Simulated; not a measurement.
# CeSn2SiCo, a composed functional: a self-consistent calculation at fixed positions

Program: an electronic-structure code (development build), plane waves with its own PAW datasets. The cell is a crystal's, with a point defect. It was generated, and needn't be a real material.

## Input

Lengths are in Å, energies in eV and positions fractional. Keys for the starting density, mixing and convergence are left out.

```yaml
crystal:
  lattice:
    - [0.021045, 4.612251, 0.098534]
    - [4.468485, 0.021045, 0.043621]
    - [2.19491, 2.204031, -5.175974]
  atoms:
    - { symbol: Ce, position: [0.994262, 0.988687, 0.016135], spin: 1.0 }
    - { symbol: Sn, position: [0.372678, 0.400583, 0.250043] }
    - { symbol: Sn, position: [0.603434, 0.594091, 0.759003] }
    - { symbol: Si, position: [0.740119, 0.248655, 0.489814] }
    - { symbol: Co, position: [0.279975, 0.762409, 0.462149], spin: -3.0 }
kpoints:
  mp_grid: { grid: [4, 4, 4], shift: [0.0, 0.5, 0.5] }
magnetization:
  spin_polarized: true
scf:
  occupations: { method: fermi_dirac }
hamiltonian:
  pseudopotentials: { kind: paw }
  xc: { exchange: r2scan, correlation: pbesol }
basis:
  ecutwfc: 500
```

## Result

- Free energy: -24471.9413 eV per cell, -4894.3883 eV per atom (its zero depends on the PAW datasets)
- Energy extrapolated to zero smearing: -24471.8848 eV per cell
- Valence electrons: 61
- k-points at the start of the run: 32
- Spin: collinear
- Total spin moment of the cell: about 0.3 μB

Electrons near each atom are the smooth valence density's integral over a sphere (radii in Å: Ce 1.40, Sn 1.40, Si 1.40, Co 1.39). The spheres may overlap, only waves up to 11 Å⁻¹ are summed, and the values aren't ionic charges. The spin moments are the program's own, from other spheres that don't overlap.

| Atom | Electrons | Spin moment, μB |
|---|---|---|
| Ce 1 | 9.31 | 1.19 |
| Sn 2 | 12.65 | 0.01 |
| Sn 3 | 12.52 | 0.01 |
| Si 4 | 3.37 | 0.02 |
| Co 5 | 16.61 | -1.25 |

Long-wave Fourier components of the smooth valence density, as its integral over the cell times exp(-iG·r), in electrons:

| h k l | d, Å | Re | Im |
|---|---|---|---|
| 0 0 1 | 5.243 | -8.50 | -4.69 |
| 1 0 0 | 4.287 | -11.3 | -13.1 |
| 1 0 1 | 4.154 | -7.56 | 11.3 |
| 0 1 0 | 4.139 | -8.77 | 12.6 |
| 0 1 1 | 4.082 | -3.08 | -12.3 |
| 1 1 1 | 3.222 | 7.58 | 1.29 |
| 1 -1 0 | 3.194 | 7.77 | 2.21 |
| 1 0 -1 | 2.844 | 19.2 | 11.8 |
| 1 1 0 | 2.800 | 20.3 | -2.40 |
| 0 1 -1 | 2.779 | 8.52 | -9.54 |
| 1 -1 -1 | 2.747 | 14.7 | -4.04 |
| 1 0 2 | 2.729 | 17.7 | -11.1 |
| 0 1 2 | 2.728 | 11.0 | 9.18 |
| 1 -1 1 | 2.709 | 18.5 | 1.14 |

A later search on this cell and these settings reached a state 3.4 meV per atom lower, so the state above isn't the ground state. An open f shell has many self-consistent states, and a run often ends in a higher one.
